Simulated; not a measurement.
# Sn2Zr2F12C, a composed functional: a self-consistent calculation at fixed positions

Program: an electronic-structure code (development build), plane waves with its own PAW datasets. The cell is a crystal's, with a point defect. It was generated, and needn't be a real material.

## Input

Lengths are in Å, energies in eV and positions fractional. Keys for the starting density, mixing and convergence are left out.

```yaml
crystal:
  lattice:
    - [6.653421, -0.00405, 0.002671]
    - [-0.003216, 5.338298, 0.00698]
    - [-2.886343, 0.010235, 6.470158]
  atoms:
    - { symbol: Sn, position: [0.765661, 0.06505, 0.251061] }
    - { symbol: Sn, position: [0.269538, 0.958241, 0.746421] }
    - { symbol: Zr, position: [0.737442, 0.470981, 0.758873] }
    - { symbol: Zr, position: [0.266719, 0.542331, 0.233524] }
    - { symbol: F, position: [0.633241, 0.215815, 0.872038] }
    - { symbol: F, position: [0.824892, 0.241009, 0.599459] }
    - { symbol: F, position: [0.303549, 0.847872, 0.095468] }
    - { symbol: F, position: [0.201682, 0.806706, 0.420178] }
    - { symbol: F, position: [0.907706, 0.730549, 0.023007] }
    - { symbol: F, position: [0.551891, 0.710152, 0.442917] }
    - { symbol: F, position: [0.120623, 0.294091, 0.965705] }
    - { symbol: F, position: [0.394161, 0.307903, 0.508114] }
    - { symbol: F, position: [0.483316, 0.685604, 0.756998] }
    - { symbol: F, position: [0.989471, 0.619027, 0.677645] }
    - { symbol: F, position: [0.475028, 0.314631, 0.215148] }
    - { symbol: F, position: [0.06708, 0.338537, 0.339046] }
    - { symbol: C, position: [0.774953, 0.469331, 0.250232] }
kpoints:
  mp_grid: { grid: [3, 4, 3], shift: [0.5, 0.5, 0.5] }
magnetization:
  spin_polarized: false
scf:
  occupations: { method: fermi_dirac }
  lower_state_search: "off"
hamiltonian:
  pseudopotentials: { kind: paw }
  xc:
    exchange: { pbe: { weight: 1.0, kappa: 0.571, mu: 0.2224 } }
    correlation: pbe
basis:
  ecutwfc: 420
```

## Result

- Free energy: -30342.3179 eV per cell, -1784.8422 eV per atom (its zero depends on the PAW datasets)
- Energy extrapolated to zero smearing: -30342.2324 eV per cell
- Valence electrons: 140
- k-points at the start of the run: 18
- Spin: not polarised

Electrons near each atom are the smooth valence density's integral over a sphere (radii in Å: Sn 1.40, Zr 1.40, F 0.96, C 1.06). The spheres may overlap, only waves up to 11 Å⁻¹ are summed, and the values aren't ionic charges.

| Atom | Electrons |
|---|---|
| Sn 1 | 12.05 |
| Sn 2 | 12.02 |
| Zr 3 | 10.47 |
| Zr 4 | 10.54 |
| F 5 | 6.79 |
| F 6 | 6.75 |
| F 7 | 6.74 |
| F 8 | 6.72 |
| F 9 | 6.67 |
| F 10 | 6.72 |
| F 11 | 6.69 |
| F 12 | 6.72 |
| F 13 | 6.79 |
| F 14 | 6.69 |
| F 15 | 6.80 |
| F 16 | 6.71 |
| C 17 | 3.17 |

Long-wave Fourier components of the smooth valence density, as its integral over the cell times exp(-iG·r), in electrons:

| h k l | d, Å | Re | Im |
|---|---|---|---|
| 0 0 1 | 6.471 | -4.59 | -2.76 |
| 1 0 0 | 6.077 | -4.65 | -5.32 |
| 1 0 -1 | 5.749 | 10.6 | 2.02 |
| 0 1 0 | 5.338 | -11.6 | -3.44 |
| 0 1 1 | 4.123 | -0.17 | 0.28 |
| 0 1 -1 | 4.113 | 9.37 | 0.37 |
| 1 -1 0 | 4.011 | -16.6 | -3.78 |
| 1 1 0 | 4.011 | 12.8 | -4.65 |
| 1 -1 -1 | 3.917 | -25.9 | -0.32 |
| 1 1 -1 | 3.907 | -33.4 | 6.93 |
| 1 0 1 | 3.736 | -1.36 | 0.25 |
| 1 0 -2 | 3.510 | 6.41 | -3.03 |
| 2 0 -1 | 3.319 | -5.49 | -7.63 |
| 0 0 2 | 3.236 | -21.3 | 1.51 |

This state isn't known to be the ground state.
